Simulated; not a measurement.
# S7SeCu2K2Y4, revPBE: a self-consistent calculation at fixed positions

Program: an electronic-structure code (development build), plane waves with its own PAW datasets. The cell is a crystal's, with a point defect. It was generated, and needn't be a real material.

## Input

Lengths are in Å, energies in eV and positions fractional. Keys for the starting density, mixing and convergence are left out.

```yaml
crystal:
  lattice:
    - [4.050593, 0.024725, -0.008837]
    - [1.983422, -6.665772, -0.013677]
    - [0.030329, -0.018763, -13.876915]
  atoms:
    - { symbol: S, position: [0.419863, 0.134545, 0.747452] }
    - { symbol: Se, position: [0.615405, 0.840461, 0.247123] }
    - { symbol: S, position: [0.044055, 0.024082, 0.994339] }
    - { symbol: S, position: [0.030927, 0.99994, 0.511888] }
    - { symbol: S, position: [0.19973, 0.459803, 0.387999] }
    - { symbol: S, position: [0.695489, 0.554269, 0.891496] }
    - { symbol: S, position: [0.74874, 0.513904, 0.616879] }
    - { symbol: S, position: [0.240216, 0.477605, 0.105637] }
    - { symbol: Cu, position: [0.949342, 0.316305, 0.760569] }
    - { symbol: Cu, position: [0.158019, 0.654888, 0.243307] }
    - { symbol: K, position: [0.09541, 0.786084, 0.760068] }
    - { symbol: K, position: [0.964416, 0.213185, 0.233834] }
    - { symbol: "Y", position: [0.379191, 0.280593, 0.951282] }
    - { symbol: "Y", position: [0.603268, 0.766371, 0.448586] }
    - { symbol: "Y", position: [0.625829, 0.72761, 0.057395] }
    - { symbol: "Y", position: [0.374802, 0.269416, 0.549229] }
kpoints:
  mp_grid: { grid: [5, 3, 2], shift: [0.5, 0.0, 0.5] }
magnetization:
  spin_polarized: false
scf:
  occupations: { method: fermi_dirac }
  lower_state_search: "off"
hamiltonian:
  pseudopotentials: { kind: paw }
  xc: revpbe
total_charge: 2
basis:
  ecutwfc: 420
```

## Result

- Free energy: -43597.5190 eV per cell, -2724.8449 eV per atom (its zero depends on the PAW datasets)
- Energy extrapolated to zero smearing: -43597.3837 eV per cell
- Valence electrons: 156
- k-points at the start of the run: 15
- Spin: not polarised

Electrons near each atom are the smooth valence density's integral over a sphere (radii in Å: S 1.32, Se 1.40, Cu 1.40, K 1.40, Y 1.40). The spheres may overlap, only waves up to 11 Å⁻¹ are summed, and the values aren't ionic charges.

| Atom | Electrons |
|---|---|
| S 1 | 5.48 |
| Se 2 | 15.21 |
| S 3 | 5.35 |
| S 4 | 5.41 |
| S 5 | 5.32 |
| S 6 | 5.38 |
| S 7 | 5.32 |
| S 8 | 5.51 |
| Cu 9 | 18.71 |
| Cu 10 | 18.72 |
| K 11 | 7.83 |
| K 12 | 7.85 |
| Y 13 | 8.83 |
| Y 14 | 8.71 |
| Y 15 | 8.83 |
| Y 16 | 8.79 |

Long-wave Fourier components of the smooth valence density, as its integral over the cell times exp(-iG·r), in electrons:

| h k l | d, Å | Re | Im |
|---|---|---|---|
| 0 0 1 | 13.877 | 3.90 | -9.67 |
| 0 0 2 | 6.938 | -27.6 | -1.40 |
| 0 1 0 | 6.678 | -15.5 | 6.45 |
| 0 1 1 | 6.024 | 36.9 | -1.82 |
| 0 1 -1 | 6.011 | -43.4 | 2.07 |
| 0 1 2 | 4.818 | 7.50 | -7.90 |
| 0 1 -2 | 4.805 | 5.20 | -8.44 |
| 0 0 3 | 4.626 | -8.69 | 9.44 |
| 1 0 0 | 3.889 | 10.4 | -6.43 |
| 1 1 0 | 3.863 | -15.8 | -7.03 |
| 0 1 3 | 3.807 | -10.7 | 1.15 |
| 0 1 -3 | 3.797 | 9.59 | -2.54 |
| 1 0 1 | 3.748 | -5.81 | 10.8 |
| 1 0 -1 | 3.742 | 7.65 | -10.7 |

This state isn't known to be the ground state.
